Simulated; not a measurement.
# Sn2Ca6Ge4, PBE: a self-consistent calculation at fixed positions

Program: an electronic-structure code (development build), plane waves with its own PAW datasets. The cell is a known structure type with other elements put in, then strained and with its atoms displaced. It was generated, and needn't be a real material.

## Input

Lengths are in Å, energies in eV and positions fractional. Keys for the starting density, mixing and convergence are left out.

```yaml
crystal:
  lattice:
    - [4.795579, 5.947399, 0.116119]
    - [4.813609, -5.961458, 0.002319]
    - [-0.069732, -0.052241, -5.589851]
  atoms:
    - { symbol: Sn, position: [0.695704, 0.301728, 0.742969] }
    - { symbol: Sn, position: [0.306657, 0.692429, 0.2459] }
    - { symbol: Ca, position: [0.110666, 0.890322, 0.753013] }
    - { symbol: Ca, position: [0.890409, 0.106675, 0.244416] }
    - { symbol: Ca, position: [0.585096, 0.81338, 0.739198] }
    - { symbol: Ca, position: [0.407282, 0.185638, 0.244546] }
    - { symbol: Ca, position: [0.810541, 0.594112, 0.263129] }
    - { symbol: Ca, position: [0.188972, 0.406136, 0.751871] }
    - { symbol: Ge, position: [0.151819, 0.144303, 0.007266] }
    - { symbol: Ge, position: [0.852615, 0.852014, 0.509798] }
    - { symbol: Ge, position: [0.851586, 0.846628, 0.003348] }
    - { symbol: Ge, position: [0.155588, 0.145164, 0.499661] }
kpoints:
  mp_grid: { grid: [3, 3, 3], shift: [0.5, 0.5, 0.0] }
magnetization:
  spin_polarized: false
scf:
  occupations: { method: fermi_dirac }
  lower_state_search: "off"
hamiltonian:
  pseudopotentials: { kind: paw }
  xc: pbe
basis:
  ecutwfc: 420
```

## Result

- Free energy: -40119.6605 eV per cell, -3343.3050 eV per atom (its zero depends on the PAW datasets)
- Energy extrapolated to zero smearing: -40119.5408 eV per cell
- Valence electrons: 144
- k-points at the start of the run: 14
- Spin: not polarised

Electrons near each atom are the smooth valence density's integral over a sphere (radii in Å: Sn 1.40, Ca 1.40, Ge 1.40). The spheres may overlap, only waves up to 11 Å⁻¹ are summed, and the values aren't ionic charges.

| Atom | Electrons |
|---|---|
| Sn 1 | 12.09 |
| Sn 2 | 12.10 |
| Ca 3 | 9.18 |
| Ca 4 | 9.12 |
| Ca 5 | 8.71 |
| Ca 6 | 8.79 |
| Ca 7 | 8.74 |
| Ca 8 | 8.70 |
| Ge 9 | 13.46 |
| Ge 10 | 13.44 |
| Ge 11 | 13.38 |
| Ge 12 | 13.40 |

Long-wave Fourier components of the smooth valence density, as its integral over the cell times exp(-iG·r), in electrons:

| h k l | d, Å | Re | Im |
|---|---|---|---|
| 0 1 0 | 7.489 | 29.0 | 0.59 |
| 1 0 0 | 7.465 | 27.2 | -0.89 |
| 1 -1 0 | 5.954 | 41.4 | -1.39 |
| 0 0 1 | 5.588 | -0.61 | -0.09 |
| 1 1 0 | 4.803 | -1.96 | -0.02 |
| 1 0 -1 | 4.542 | 6.38 | -1.41 |
| 0 1 -1 | 4.495 | -4.37 | -0.32 |
| 0 1 1 | 4.463 | 5.21 | 0.01 |
| 1 0 1 | 4.408 | -5.15 | -1.49 |
| 1 -1 -1 | 4.114 | 0.69 | 1.32 |
| 1 -1 1 | 4.036 | -0.46 | -0.51 |
| 0 2 0 | 3.744 | -28.7 | -1.04 |
| 2 0 0 | 3.732 | -30.1 | 0.96 |
| 1 1 -1 | 3.688 | 1.31 | 0.28 |

This state isn't known to be the ground state.
